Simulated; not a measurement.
# Ba2CaMoO6, PBE with spin-orbit coupling: a self-consistent calculation at fixed positions

Program: an electronic-structure code (development build), plane waves with its own PAW datasets. The cell is strained, with displaced atoms. It was generated, and needn't be a real material.

## Input

Lengths are in Å, energies in eV and positions fractional. Keys for the starting density, mixing and convergence are left out.

```yaml
crystal:
  lattice:
    - [0.000966, 4.120025, 4.259821]
    - [4.206173, 0.014986, 4.245801]
    - [4.159218, 4.059051, 0.061941]
  atoms:
    - { symbol: Ba, position: [0.249857, 0.258992, 0.260271] }
    - { symbol: Ba, position: [0.763036, 0.758748, 0.736687] }
    - { symbol: Ca, position: [0.003659, 0.998815, 0.987734] }
    - { symbol: Mo, position: [0.527407, 0.484253, 0.488904] }
    - { symbol: O, position: [0.743931, 0.262453, 0.243036] }
    - { symbol: O, position: [0.256839, 0.755793, 0.277052] }
    - { symbol: O, position: [0.285951, 0.721811, 0.736199] }
    - { symbol: O, position: [0.725716, 0.278031, 0.702528] }
    - { symbol: O, position: [0.2691, 0.262824, 0.737505] }
    - { symbol: O, position: [0.733787, 0.731292, 0.25423] }
kpoints:
  mp_grid: { grid: [4, 4, 4], shift: [0.0, 0.0, 0.0] }
magnetization:
  noncollinear: true
  spin_orbit: true
scf:
  occupations: { method: cold, width: 0.0141 }
hamiltonian:
  pseudopotentials: { kind: paw_fr }
  xc: pbe
basis:
  ecutwfc: 420
```

## Result

- Free energy: -22098.3141 eV per cell, -2209.8314 eV per atom (its zero depends on the PAW datasets)
- Energy extrapolated to zero smearing: -22098.3141 eV per cell
- Valence electrons: 80
- k-points at the start of the run: 36
- Spin: spinor wavefunctions, with every site's spin moment under 0.01 μB

Electrons near each atom are the smooth valence density's integral over a sphere (radii in Å: Ba 1.40, Ca 1.40, Mo 1.40, O 0.95). The spheres may overlap, only waves up to 11 Å⁻¹ are summed, and the values aren't ionic charges.

| Atom | Electrons |
|---|---|
| Ba 1 | 7.37 |
| Ba 2 | 7.37 |
| Ca 3 | 8.94 |
| Mo 4 | 13.99 |
| O 5 | 5.71 |
| O 6 | 5.69 |
| O 7 | 5.68 |
| O 8 | 5.90 |
| O 9 | 5.67 |
| O 10 | 5.72 |

Long-wave Fourier components of the smooth valence density, as its integral over the cell times exp(-iG·r), in electrons:

| h k l | d, Å | Re | Im |
|---|---|---|---|
| 1 0 0 | 4.834 | -5.92 | 1.48 |
| 1 1 1 | 4.833 | -7.21 | 0.24 |
| 0 1 0 | 4.811 | -6.05 | -0.85 |
| 0 0 1 | 4.739 | -7.05 | -0.39 |
| 1 1 0 | 4.221 | 16.7 | -0.88 |
| 0 1 1 | 4.182 | 16.3 | 1.56 |
| 1 0 1 | 4.081 | 17.0 | -1.57 |
| 1 2 1 | 2.988 | 10.9 | -1.81 |
| 2 1 1 | 2.962 | 11.4 | -3.39 |
| 1 0 -1 | 2.954 | 10.6 | -1.01 |
| 1 -1 0 | 2.937 | 10.9 | -2.46 |
| 0 1 -1 | 2.908 | 10.9 | 0.78 |
| 1 1 2 | 2.905 | 11.3 | -0.05 |
| 2 2 1 | 2.554 | -0.77 | 0.96 |

This state isn't known to be the ground state.
